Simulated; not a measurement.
# Ni2Ga2, PBE with spin-orbit coupling: a self-consistent calculation at fixed positions

Program: an electronic-structure code (development build), plane waves with its own PAW datasets. The cell is a known structure type with other elements put in, then strained and with its atoms displaced. It was generated, and needn't be a real material.

## Input

Lengths are in Å, energies in eV and positions fractional. Keys for the starting density, mixing and convergence are left out.

```yaml
crystal:
  lattice:
    - [3.566397, -0.040866, 0.036693]
    - [1.834864, -4.495499, 0.12076]
    - [-0.037207, 0.082142, -3.590354]
  atoms:
    - { symbol: Ni, position: [0.148427, 0.704054, 0.758625], spin: 2, spin_axis: [-0.01036, 0.02287, -0.99968] }
    - { symbol: Ni, position: [0.852273, 0.302088, 0.257197], spin: 2, spin_axis: [-0.01036, 0.02287, -0.99968] }
    - { symbol: Ga, position: [0.441096, 0.12221, 0.741608] }
    - { symbol: Ga, position: [0.561063, 0.876656, 0.254085] }
kpoints:
  mp_grid: { grid: [6, 4, 5], shift: [0.5, 0.0, 0.0] }
magnetization:
  noncollinear: true
  spin_orbit: true
scf:
  occupations: { method: gaussian, width: 0.0408 }
hamiltonian:
  pseudopotentials: { kind: paw_fr }
  xc: pbe
basis:
  ecutwfc: 420
```

## Result

- Free energy: -19244.5763 eV per cell, -4811.1441 eV per atom (its zero depends on the PAW datasets)
- Energy extrapolated to zero smearing: -19244.5753 eV per cell
- Valence electrons: 62
- k-points at the start of the run: 120
- Spin: spinor wavefunctions, with every site's spin moment under 0.01 μB

Electrons near each atom are the smooth valence density's integral over a sphere (radii in Å: Ni 1.38, Ga 1.40). The spheres may overlap, only waves up to 11 Å⁻¹ are summed, and the values aren't ionic charges.

| Atom | Electrons |
|---|---|
| Ni 1 | 17.50 |
| Ni 2 | 17.49 |
| Ga 3 | 12.79 |
| Ga 4 | 12.80 |

Long-wave Fourier components of the smooth valence density, as the integral over the cell of the density times exp(-iG·r), in electrons:

| h k l | d, Å | Re | Im |
|---|---|---|---|
| 0 1 0 | 4.471 | 5.95 | 0.24 |
| 0 0 1 | 3.587 | -0.65 | -0.02 |
| 1 1 0 | 3.337 | -1.08 | -0.30 |
| 1 0 0 | 3.287 | -0.75 | 0.08 |
| 0 1 -1 | 2.862 | 12.5 | 0.90 |
| 0 1 1 | 2.738 | -13.3 | 1.92 |
| 1 1 -1 | 2.488 | 26.8 | 0.45 |
| 1 0 -1 | 2.425 | -24.4 | -0.81 |
| 1 0 1 | 2.421 | 25.7 | -0.96 |
| 1 1 1 | 2.401 | -24.8 | 1.33 |
| 1 2 0 | 2.312 | -28.3 | 0.91 |
| 1 -1 0 | 2.262 | -28.0 | -0.31 |
| 0 2 0 | 2.235 | -18.1 | 0.73 |
| 1 2 -1 | 1.987 | 19.2 | -0.11 |

This state isn't known to be the ground state.
